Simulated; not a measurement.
# Tl2Ga2Se4, Hartree-Fock: a self-consistent calculation at fixed positions

Program: an electronic-structure code (development build), plane waves with its own PAW datasets. The cell is a crystal's, with a point defect. It was generated, and needn't be a real material. It carries a charge of -1 e.

## Input

Lengths are in Å, energies in eV and positions fractional. Keys for the starting density, mixing and convergence are left out.

```yaml
crystal:
  lattice:
    - [0.021159, -0.101953, 6.27318]
    - [4.086758, -4.109179, 3.213839]
    - [4.307118, 4.350698, -3.187286]
  atoms:
    - { symbol: Tl, position: [0.253896, 0.969595, 0.99321] }
    - { symbol: Tl, position: [0.720186, 0.038311, 0.983432] }
    - { symbol: Ga, position: [0.760257, 0.533891, 0.515917] }
    - { symbol: Se, position: [0.203413, 0.52993, 0.463906] }
    - { symbol: Se, position: [0.664239, 0.472176, 0.832442] }
    - { symbol: Se, position: [0.157631, 0.192639, 0.518226] }
    - { symbol: Ga, position: [0.317037, 0.529883, 0.145362] }
    - { symbol: Se, position: [0.890653, 0.774138, 0.520918] }
kpoints:
  mp_grid: { grid: [2, 2, 2], shift: [0, 0, 0] }
magnetization:
  spin_polarized: false
scf:
  occupations: { method: fermi_dirac, width: 0.0156 }
hamiltonian:
  pseudopotentials: { kind: paw }
  xc: hf
total_charge: -1
basis:
  ecutwfc: 420
```

## Result

The hybrid ran on the mesh above. Its free energy and density were then corrected to a 4×3×3 mesh, by adding the change that a PBE run showed between the two meshes.

- Free energy: -51815.9427 eV per cell, -6476.9928 eV per atom (its zero depends on the PAW datasets)
- Valence electrons: 117
- k-points at the start of the run: 8
- Spin: not polarised

Electrons near each atom are the smooth valence density's integral over a sphere (radii in Å: Tl 1.40, Ga 1.40, Se 1.40). The spheres may overlap, only waves up to 11 Å⁻¹ are summed, and the values aren't ionic charges.

| Atom | Electrons |
|---|---|
| Tl 1 | 11.20 |
| Tl 2 | 11.21 |
| Ga 3 | 12.33 |
| Se 4 | 15.60 |
| Se 5 | 15.11 |
| Se 6 | 15.06 |
| Ga 7 | 11.75 |
| Se 8 | 15.85 |

Long-wave Fourier components of the smooth valence density, as the integral over the cell of the density times exp(-iG·r), in electrons:

| h k l | d, Å | Re | Im |
|---|---|---|---|
| 0 0 1 | 6.093 | -17.9 | 6.45 |
| 0 1 0 | 5.750 | -22.8 | 4.89 |
| 1 1 -1 | 5.091 | 10.4 | -3.94 |
| 1 1 0 | 5.040 | -1.92 | 2.24 |
| 1 0 -1 | 5.003 | -8.05 | 5.28 |
| 1 0 0 | 4.938 | 8.93 | -3.11 |
| 0 1 1 | 4.192 | 24.8 | -4.68 |
| 0 1 -1 | 4.172 | 17.1 | -6.30 |
| 1 1 -2 | 3.303 | -27.6 | -0.31 |
| 1 0 -2 | 3.283 | 32.2 | -1.86 |
| 1 1 1 | 3.261 | 40.9 | -1.04 |
| 1 0 1 | 3.228 | -44.1 | 1.81 |
| 1 2 -1 | 3.200 | 29.2 | 7.63 |
| 1 2 0 | 3.191 | -28.9 | -3.33 |

This state isn't known to be the ground state.
